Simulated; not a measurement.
# Ge4Ir4Ce4, PBE: a self-consistent calculation at fixed positions

Program: an electronic-structure code (development build), plane waves with its own PAW datasets. The cell matches entry 4002635 of the Crystallography Open Database, at 1.019 times its volume per atom.

## Input

Lengths are in Å, energies in eV and positions fractional. Keys for the starting density, mixing and convergence are left out.

```yaml
crystal:
  lattice:
    - [7.115859, 0.0, 0.0]
    - [0.0, 4.401328, 0.0]
    - [0.0, 0.0, 7.619966]
  atoms:
    - { symbol: Ge, position: [0.31949, 0.25, 0.41591] }
    - { symbol: Ge, position: [0.18051, 0.75, 0.91591] }
    - { symbol: Ge, position: [0.81949, 0.25, 0.08409] }
    - { symbol: Ge, position: [0.68051, 0.75, 0.58409] }
    - { symbol: Ir, position: [0.70834, 0.25, 0.41068] }
    - { symbol: Ir, position: [0.79166, 0.75, 0.91068] }
    - { symbol: Ir, position: [0.20834, 0.25, 0.08932] }
    - { symbol: Ir, position: [0.29166, 0.75, 0.58932] }
    - { symbol: Ce, position: [0.98895, 0.25, 0.69917] }
    - { symbol: Ce, position: [0.51105, 0.75, 0.19917] }
    - { symbol: Ce, position: [0.48895, 0.25, 0.80083] }
    - { symbol: Ce, position: [0.01105, 0.75, 0.30083] }
kpoints:
  mp_grid: { grid: [3, 4, 3], shift: [0.5, 0.0, 0.5] }
magnetization:
  spin_polarized: false
scf:
  occupations: { method: fermi_dirac }
  lower_state_search: "off"
hamiltonian:
  pseudopotentials: { kind: paw }
  xc: pbe
basis:
  ecutwfc: 420
```

## Result

- Free energy: -91234.1715 eV per cell, -7602.8476 eV per atom (its zero depends on the PAW datasets)
- Energy extrapolated to zero smearing: -91233.8687 eV per cell
- Valence electrons: 172
- k-points at the start of the run: 12
- Spin: not polarised

Electrons near each atom are the smooth valence density's integral over a sphere (radii in Å: Ge 1.40, Ir 1.40, Ce 1.40). The spheres may overlap, only waves up to 11 Å⁻¹ are summed, and the values aren't ionic charges.

| Atom | Electrons |
|---|---|
| Ge 1 | 13.18 |
| Ge 2 | 13.18 |
| Ge 3 | 13.18 |
| Ge 4 | 13.18 |
| Ir 5 | 16.04 |
| Ir 6 | 16.04 |
| Ir 7 | 16.04 |
| Ir 8 | 16.04 |
| Ce 9 | 9.44 |
| Ce 10 | 9.44 |
| Ce 11 | 9.44 |
| Ce 12 | 9.44 |

Long-wave Fourier components of the smooth valence density, as its integral over the cell times exp(-iG·r), in electrons:

| h k l | d, Å | Re | Im |
|---|---|---|---|
| 1 0 1 | 5.201 | 19.5 | 0.00 |
| 1 0 -1 | 5.201 | 19.5 | 0.00 |
| 0 1 1 | 3.811 | -23.5 | 0.00 |
| 0 1 -1 | 3.811 | 23.5 | 0.00 |
| 0 0 2 | 3.810 | 21.8 | 0.00 |
| 2 0 0 | 3.558 | -44.0 | 0.00 |
| 1 1 1 | 3.360 | -4.47 | 0.00 |
| 1 1 -1 | 3.360 | -4.47 | 0.00 |
| 1 -1 1 | 3.360 | 4.47 | 0.00 |
| 1 -1 -1 | 3.360 | 4.47 | 0.00 |
| 1 0 2 | 3.359 | -5.17 | 0.00 |
| 1 0 -2 | 3.359 | 5.17 | 0.00 |
| 2 0 1 | 3.224 | 1.53 | 0.00 |
| 2 0 -1 | 3.224 | -1.53 | 0.00 |

This state isn't known to be the ground state.
